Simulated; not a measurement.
# Ce4In2Zn10, PBE: a self-consistent calculation at fixed positions

Program: an electronic-structure code (development build), plane waves with its own PAW datasets. The cell is a known structure type with other elements put in, then strained and with its atoms displaced. It was generated, and needn't be a real material.

## Input

Lengths are in Å, energies in eV and positions fractional. Keys for the starting density, mixing and convergence are left out.

```yaml
crystal:
  lattice:
    - [4.436434, 0.078282, 0.097542]
    - [2.07365, -8.138892, 0.002945]
    - [-0.197133, -0.05015, -8.62471]
  atoms:
    - { symbol: Ce, position: [0.800546, 0.414712, 0.742215], spin: 1.0 }
    - { symbol: Ce, position: [0.225747, 0.58909, 0.222445], spin: -1.0 }
    - { symbol: Ce, position: [0.986578, 0.99951, 0.005294], spin: 1.0 }
    - { symbol: Ce, position: [0.000858, 0.004675, 0.501091], spin: -1.0 }
    - { symbol: In, position: [0.448025, 0.111995, 0.739626] }
    - { symbol: In, position: [0.568086, 0.898083, 0.262054] }
    - { symbol: Zn, position: [0.169063, 0.615858, 0.897909] }
    - { symbol: Zn, position: [0.847669, 0.379605, 0.387095] }
    - { symbol: Zn, position: [0.807015, 0.381657, 0.109086] }
    - { symbol: Zn, position: [0.18287, 0.631965, 0.604151] }
    - { symbol: Zn, position: [0.315765, 0.336281, 0.984231] }
    - { symbol: Zn, position: [0.632637, 0.695631, 0.481792] }
    - { symbol: Zn, position: [0.639315, 0.68018, 0.02211] }
    - { symbol: Zn, position: [0.314773, 0.317978, 0.513592] }
    - { symbol: Zn, position: [0.602391, 0.803094, 0.741638] }
    - { symbol: Zn, position: [0.389994, 0.193823, 0.236454] }
kpoints:
  mp_grid: { grid: [4, 3, 2], shift: [0.5, 0.5, 0.5] }
magnetization:
  spin_polarized: true
scf:
  occupations: { method: fermi_dirac }
hamiltonian:
  pseudopotentials: { kind: paw }
  xc: pbe
basis:
  ecutwfc: 420
```

## Result

- Free energy: -70691.7924 eV per cell, -4418.2370 eV per atom (its zero depends on the PAW datasets)
- Energy extrapolated to zero smearing: -70691.3834 eV per cell
- Valence electrons: 194
- k-points at the start of the run: 12
- Spin: collinear
- Total spin moment of the cell: about -0.1 μB

Electrons near each atom are the smooth valence density's integral over a sphere (radii in Å: Ce 1.40, In 1.40, Zn 1.40). The spheres may overlap, only waves up to 11 Å⁻¹ are summed, and the values aren't ionic charges. The spin moments are the program's own, from other spheres that don't overlap.

| Atom | Electrons | Spin moment, μB |
|---|---|---|
| Ce 1 | 9.42 | -0.27 |
| Ce 2 | 9.43 | 0.06 |
| Ce 3 | 9.27 | 0.80 |
| Ce 4 | 9.32 | -0.68 |
| In 5 | 11.75 | 0.00 |
| In 6 | 11.80 | 0.00 |
| Zn 7 | 11.57 | 0.00 |
| Zn 8 | 11.48 | 0.00 |
| Zn 9 | 11.54 | 0.00 |
| Zn 10 | 11.43 | 0.00 |
| Zn 11 | 11.58 | 0.00 |
| Zn 12 | 11.54 | 0.00 |
| Zn 13 | 11.55 | 0.00 |
| Zn 14 | 11.53 | 0.00 |
| Zn 15 | 11.35 | 0.00 |
| Zn 16 | 11.40 | 0.00 |

Long-wave Fourier components of the smooth valence density, as its integral over the cell times exp(-iG·r), in electrons:

| h k l | d, Å | Re | Im |
|---|---|---|---|
| 0 0 1 | 8.618 | 0.17 | -1.77 |
| 0 1 0 | 8.174 | -22.6 | 0.79 |
| 0 1 1 | 5.961 | -16.3 | -0.57 |
| 0 1 -1 | 5.901 | 6.35 | -0.42 |
| 1 0 0 | 4.315 | -18.7 | -2.74 |
| 0 0 2 | 4.309 | 9.00 | -6.53 |
| 1 1 0 | 4.239 | -26.6 | -1.57 |
| 0 2 0 | 4.087 | -13.8 | 1.28 |
| 1 0 -1 | 3.932 | -6.55 | -0.90 |
| 1 1 -1 | 3.866 | 12.3 | 4.33 |
| 0 1 2 | 3.828 | -18.8 | 2.82 |
| 0 1 -2 | 3.796 | -18.9 | 1.30 |
| 1 0 1 | 3.789 | 7.37 | 0.33 |
| 1 1 1 | 3.745 | -6.24 | 3.84 |

This state isn't known to be the ground state. An open f shell has many self-consistent states, and a run often ends in a higher one.
